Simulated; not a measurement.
# V2Co2Cl8Li2, r2SCAN: a self-consistent calculation at fixed positions

Program: an electronic-structure code (development build), plane waves with its own PAW datasets. The cell is a known structure type with other elements put in, at an estimated volume. It was generated, and needn't be a real material.

## Input

Lengths are in Å, energies in eV and positions fractional. Keys for the starting density, mixing and convergence are left out.

```yaml
crystal:
  lattice:
    - [3.5466, 5.426929, 0.0]
    - [3.5466, -5.426929, 0.0]
    - [0.0, 0.0, -7.861715]
  atoms:
    - { symbol: V, position: [0.851, 0.149, 0.75] }
    - { symbol: V, position: [0.149, 0.851, 0.25] }
    - { symbol: Co, position: [0.5, 0.5, 0.0] }
    - { symbol: Co, position: [0.5, 0.5, 0.5] }
    - { symbol: Cl, position: [0.7335, 0.7717, 0.75] }
    - { symbol: Cl, position: [0.2665, 0.2283, 0.25] }
    - { symbol: Cl, position: [0.7717, 0.7335, 0.25] }
    - { symbol: Cl, position: [0.2283, 0.2665, 0.75] }
    - { symbol: Cl, position: [0.2584, 0.7416, 0.4686] }
    - { symbol: Cl, position: [0.7416, 0.2584, 0.9686] }
    - { symbol: Cl, position: [0.7416, 0.2584, 0.5314] }
    - { symbol: Cl, position: [0.2584, 0.7416, 0.0314] }
    - { symbol: Li, position: [0.1641, 0.8359, 0.75] }
    - { symbol: Li, position: [0.8359, 0.1641, 0.25] }
kpoints:
  mp_grid: { grid: [3, 3, 3], shift: [0.0, 0.0, 0.0] }
magnetization:
  spin_polarized: false
scf:
  occupations: { method: fermi_dirac }
  lower_state_search: "off"
hamiltonian:
  pseudopotentials: { kind: paw }
  xc: r2scan
basis:
  ecutwfc: 500
```

## Result

- Free energy: -25184.1320 eV per cell, -1798.8666 eV per atom (its zero depends on the PAW datasets)
- Energy extrapolated to zero smearing: -25183.8480 eV per cell
- Valence electrons: 122
- k-points at the start of the run: 8
- Spin: not polarised

Electrons near each atom are the smooth valence density's integral over a sphere (radii in Å: V 1.40, Co 1.39, Cl 1.28, Li 1.40). The spheres may overlap, only waves up to 11 Å⁻¹ are summed, and the values aren't ionic charges.

| Atom | Electrons |
|---|---|
| V 1 | 12.83 |
| V 2 | 12.83 |
| Co 3 | 16.03 |
| Co 4 | 16.03 |
| Cl 5 | 6.28 |
| Cl 6 | 6.28 |
| Cl 7 | 6.28 |
| Cl 8 | 6.28 |
| Cl 9 | 6.39 |
| Cl 10 | 6.39 |
| Cl 11 | 6.39 |
| Cl 12 | 6.39 |
| Li 13 | 2.53 |
| Li 14 | 2.53 |

Long-wave Fourier components of the smooth valence density, as its integral over the cell times exp(-iG·r), in electrons:

| h k l | d, Å | Re | Im |
|---|---|---|---|
| 0 1 0 | 5.938 | -16.1 | 0.00 |
| 1 0 0 | 5.938 | -16.1 | 0.00 |
| 1 -1 0 | 5.427 | 21.3 | 0.00 |
| 0 1 1 | 4.738 | 17.5 | 0.00 |
| 0 1 -1 | 4.738 | -17.5 | 0.00 |
| 1 0 1 | 4.738 | -17.5 | 0.00 |
| 1 0 -1 | 4.738 | 17.5 | 0.00 |
| 1 -1 1 | 4.466 | -20.4 | 0.00 |
| 1 -1 -1 | 4.466 | 20.4 | 0.00 |
| 0 0 2 | 3.931 | 3.42 | 0.00 |
| 1 1 0 | 3.547 | 49.6 | 0.00 |
| 0 1 2 | 3.278 | -39.8 | 0.00 |
| 0 1 -2 | 3.278 | -39.8 | 0.00 |
| 1 0 2 | 3.278 | -39.8 | 0.00 |

This state isn't known to be the ground state.
